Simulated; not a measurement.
# Sb2O6Na, PBE: a self-consistent calculation at fixed positions

Program: an electronic-structure code (development build), plane waves with its own PAW datasets. The cell is a known structure type with other elements put in, then strained and with its atoms displaced. It was generated, and needn't be a real material.

## Input

Lengths are in Å, energies in eV and positions fractional. Keys for the starting density, mixing and convergence are left out.

```yaml
crystal:
  lattice:
    - [2.725766, 4.597116, -0.175729]
    - [-2.483365, 4.457166, -0.163415]
    - [-0.012492, -0.198651, 5.455242]
  atoms:
    - { symbol: Sb, position: [0.708957, 0.624748, 0.523084] }
    - { symbol: O, position: [0.37688, 0.5999, 0.258349] }
    - { symbol: O, position: [0.00408, 0.388318, 0.291556] }
    - { symbol: O, position: [0.612175, 0.992314, 0.255148] }
    - { symbol: O, position: [0.004364, 0.659443, 0.673124] }
    - { symbol: O, position: [0.700276, 0.346582, 0.709007] }
    - { symbol: O, position: [0.343139, 0.029123, 0.689916] }
    - { symbol: Na, position: [0.945891, 0.038652, 0.994789] }
    - { symbol: Sb, position: [0.361144, 0.310115, 0.51876] }
kpoints:
  mp_grid: { grid: [4, 4, 4], shift: [0.5, 0.0, 0.0] }
magnetization:
  spin_polarized: false
scf:
  occupations: { method: fermi_dirac }
  lower_state_search: "off"
hamiltonian:
  pseudopotentials: { kind: paw }
  xc: pbe
basis:
  ecutwfc: 420
```

## Result

- Free energy: -17853.7344 eV per cell, -1983.7483 eV per atom (its zero depends on the PAW datasets)
- Energy extrapolated to zero smearing: -17853.6379 eV per cell
- Valence electrons: 75
- k-points at the start of the run: 32
- Spin: not polarised

Electrons near each atom are the smooth valence density's integral over a sphere (radii in Å: Sb 1.40, O 0.95, Na 1.40). The spheres may overlap, only waves up to 11 Å⁻¹ are summed, and the values aren't ionic charges.

| Atom | Electrons |
|---|---|
| Sb 1 | 14.17 |
| O 2 | 5.46 |
| O 3 | 5.70 |
| O 4 | 5.52 |
| O 5 | 5.83 |
| O 6 | 5.79 |
| O 7 | 5.74 |
| Na 8 | 8.33 |
| Sb 9 | 13.88 |

Long-wave Fourier components of the smooth valence density, as its integral over the cell times exp(-iG·r), in electrons:

| h k l | d, Å | Re | Im |
|---|---|---|---|
| 0 0 1 | 5.444 | -24.0 | 2.37 |
| 1 0 0 | 4.616 | -4.64 | 4.89 |
| 1 1 0 | 4.513 | -7.85 | 0.76 |
| 0 1 0 | 4.407 | -8.25 | -5.20 |
| 1 1 -1 | 3.607 | 16.9 | -0.01 |
| 1 0 -1 | 3.591 | 15.1 | -1.04 |
| 0 1 -1 | 3.485 | 17.1 | -0.38 |
| 1 0 1 | 3.455 | 11.8 | 2.88 |
| 0 1 1 | 3.369 | 19.1 | 1.45 |
| 1 1 1 | 3.355 | 19.8 | 1.71 |
| 0 0 2 | 2.722 | 1.22 | -9.34 |
| 2 1 0 | 2.667 | 13.2 | 1.20 |
| 1 -1 0 | 2.602 | 7.70 | -3.99 |
| 1 2 0 | 2.546 | 6.95 | 1.52 |

This state isn't known to be the ground state.
